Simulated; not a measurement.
# SnTl2As2S6, r2SCAN: a self-consistent calculation at fixed positions

Program: an electronic-structure code (development build), plane waves with its own PAW datasets. The cell is strained, with displaced atoms. It was generated, and needn't be a real material.

## Input

Lengths are in Å, energies in eV and positions fractional. Keys for the starting density, mixing and convergence are left out.

```yaml
crystal:
  lattice:
    - [6.62995, -0.000257, 0.031344]
    - [-3.315198, 5.668135, 0.065366]
    - [0.033615, 0.100355, 7.176049]
  atoms:
    - { symbol: Sn, position: [0.011984, 0.04201, 0.004928] }
    - { symbol: Tl, position: [0.265725, 0.639214, 0.390313] }
    - { symbol: Tl, position: [0.676278, 0.350516, 0.62266] }
    - { symbol: As, position: [0.359462, 0.675169, 0.92709] }
    - { symbol: As, position: [0.621054, 0.320312, 0.067149] }
    - { symbol: S, position: [0.212435, 0.370071, 0.75849] }
    - { symbol: S, position: [0.640385, 0.87094, 0.754704] }
    - { symbol: S, position: [0.114903, 0.8018, 0.72484] }
    - { symbol: S, position: [0.822, 0.662049, 0.22698] }
    - { symbol: S, position: [0.322093, 0.166097, 0.253267] }
    - { symbol: S, position: [0.839557, 0.199388, 0.215192] }
kpoints:
  mp_grid: { grid: [3, 3, 3], shift: [0.0, 0.5, 0.5] }
magnetization:
  spin_polarized: false
scf:
  occupations: { method: fermi_dirac, width: 0.0877 }
  lower_state_search: "off"
hamiltonian:
  pseudopotentials: { kind: paw }
  xc: r2scan
basis:
  ecutwfc: 500
```

## Result

- Free energy: -44122.3741 eV per cell, -4011.1249 eV per atom (its zero depends on the PAW datasets)
- Energy extrapolated to zero smearing: -44122.3734 eV per cell
- Valence electrons: 106
- k-points at the start of the run: 14
- Spin: not polarised

Electrons near each atom are the smooth valence density's integral over a sphere (radii in Å: Sn 1.40, Tl 1.40, As 1.40, S 1.32). The spheres may overlap, only waves up to 11 Å⁻¹ are summed, and the values aren't ionic charges.

| Atom | Electrons |
|---|---|
| Sn 1 | 12.17 |
| Tl 2 | 11.16 |
| Tl 3 | 11.16 |
| As 4 | 14.41 |
| As 5 | 14.30 |
| S 6 | 5.46 |
| S 7 | 5.51 |
| S 8 | 5.16 |
| S 9 | 5.30 |
| S 10 | 5.42 |
| S 11 | 5.42 |

Long-wave Fourier components of the smooth valence density, as the integral over the cell of the density times exp(-iG·r), in electrons:

| h k l | d, Å | Re | Im |
|---|---|---|---|
| 0 0 1 | 7.174 | 21.6 | 0.91 |
| 1 -1 0 | 5.723 | -6.72 | -0.17 |
| 1 0 0 | 5.722 | -7.76 | -3.08 |
| 0 1 0 | 5.666 | -10.4 | -3.52 |
| 1 0 1 | 4.523 | 2.25 | -1.89 |
| 0 1 1 | 4.509 | 1.60 | -4.58 |
| 1 -1 -1 | 4.487 | 17.6 | 3.92 |
| 1 -1 1 | 4.460 | 3.88 | 2.96 |
| 1 0 -1 | 4.425 | -2.95 | 4.47 |
| 0 1 -1 | 4.387 | 15.7 | -3.63 |
| 0 0 2 | 3.587 | 5.24 | -2.96 |
| 2 -1 0 | 3.315 | 36.0 | 3.31 |
| 1 -2 0 | 3.283 | 37.2 | 6.78 |
| 1 1 0 | 3.282 | 35.6 | 3.63 |

This state isn't known to be the ground state.
